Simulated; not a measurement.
# La3Br3Sn, r2SCAN: a self-consistent calculation at fixed positions

Program: an electronic-structure code (development build), plane waves with its own PAW datasets. The cell is a known structure type with other elements put in, then strained and with its atoms displaced. It was generated, and needn't be a real material.

## Input

Lengths are in Å, energies in eV and positions fractional. Keys for the starting density, mixing and convergence are left out.

```yaml
crystal:
  lattice:
    - [6.146153, 0.049573, -0.001038]
    - [0.049573, 6.311749, -0.051551]
    - [-0.001038, -0.051551, 6.258108]
  atoms:
    - { symbol: La, position: [0.494965, 0.500061, 0.011701] }
    - { symbol: La, position: [0.010093, 0.520594, 0.491194] }
    - { symbol: La, position: [0.489721, 0.996297, 0.477883] }
    - { symbol: Br, position: [0.502661, 0.992872, 0.005263] }
    - { symbol: Br, position: [0.001497, 0.490476, 0.01755] }
    - { symbol: Br, position: [0.981311, 0.983634, 0.501832] }
    - { symbol: Sn, position: [0.496716, 0.497499, 0.508409] }
kpoints:
  mp_grid: { grid: [3, 3, 3], shift: [0.5, 0.5, 0.5] }
magnetization:
  spin_polarized: false
scf:
  occupations: { method: cold, width: 0.0173 }
  lower_state_search: "off"
hamiltonian:
  pseudopotentials: { kind: paw }
  xc: r2scan
basis:
  ecutwfc: 500
```

## Result

- Free energy: -33222.5479 eV per cell, -4746.0783 eV per atom (its zero depends on the PAW datasets)
- Energy extrapolated to zero smearing: -33222.5481 eV per cell
- Valence electrons: 68
- k-points at the start of the run: 14
- Spin: not polarised

Electrons near each atom are the smooth valence density's integral over a sphere (radii in Å: La 1.40, Br 1.40, Sn 1.40). The spheres may overlap, only waves up to 11 Å⁻¹ are summed, and the values aren't ionic charges.

| Atom | Electrons |
|---|---|
| La 1 | 8.19 |
| La 2 | 8.22 |
| La 3 | 8.19 |
| Br 4 | 6.15 |
| Br 5 | 6.17 |
| Br 6 | 6.17 |
| Sn 7 | 12.53 |

Long-wave Fourier components of the smooth valence density, as its integral over the cell times exp(-iG·r), in electrons:

| h k l | d, Å | Re | Im |
|---|---|---|---|
| 0 1 0 | 6.311 | -15.0 | 1.61 |
| 0 0 1 | 6.258 | -15.0 | -2.37 |
| 1 0 0 | 6.146 | -14.9 | -0.87 |
| 0 1 -1 | 4.480 | -0.28 | -1.21 |
| 1 1 0 | 4.438 | -0.23 | 1.97 |
| 0 1 1 | 4.407 | -0.09 | -1.60 |
| 1 0 -1 | 4.385 | -0.15 | 0.18 |
| 1 0 1 | 4.384 | -0.34 | 0.49 |
| 1 -1 0 | 4.368 | -0.14 | 0.27 |
| 1 1 -1 | 3.640 | -5.32 | -3.67 |
| 1 -1 1 | 3.601 | -5.33 | 2.88 |
| 1 1 1 | 3.600 | -5.39 | -0.15 |
| 1 -1 -1 | 3.563 | -5.31 | -0.61 |
| 0 2 0 | 3.155 | 30.6 | 0.63 |

This state isn't known to be the ground state.
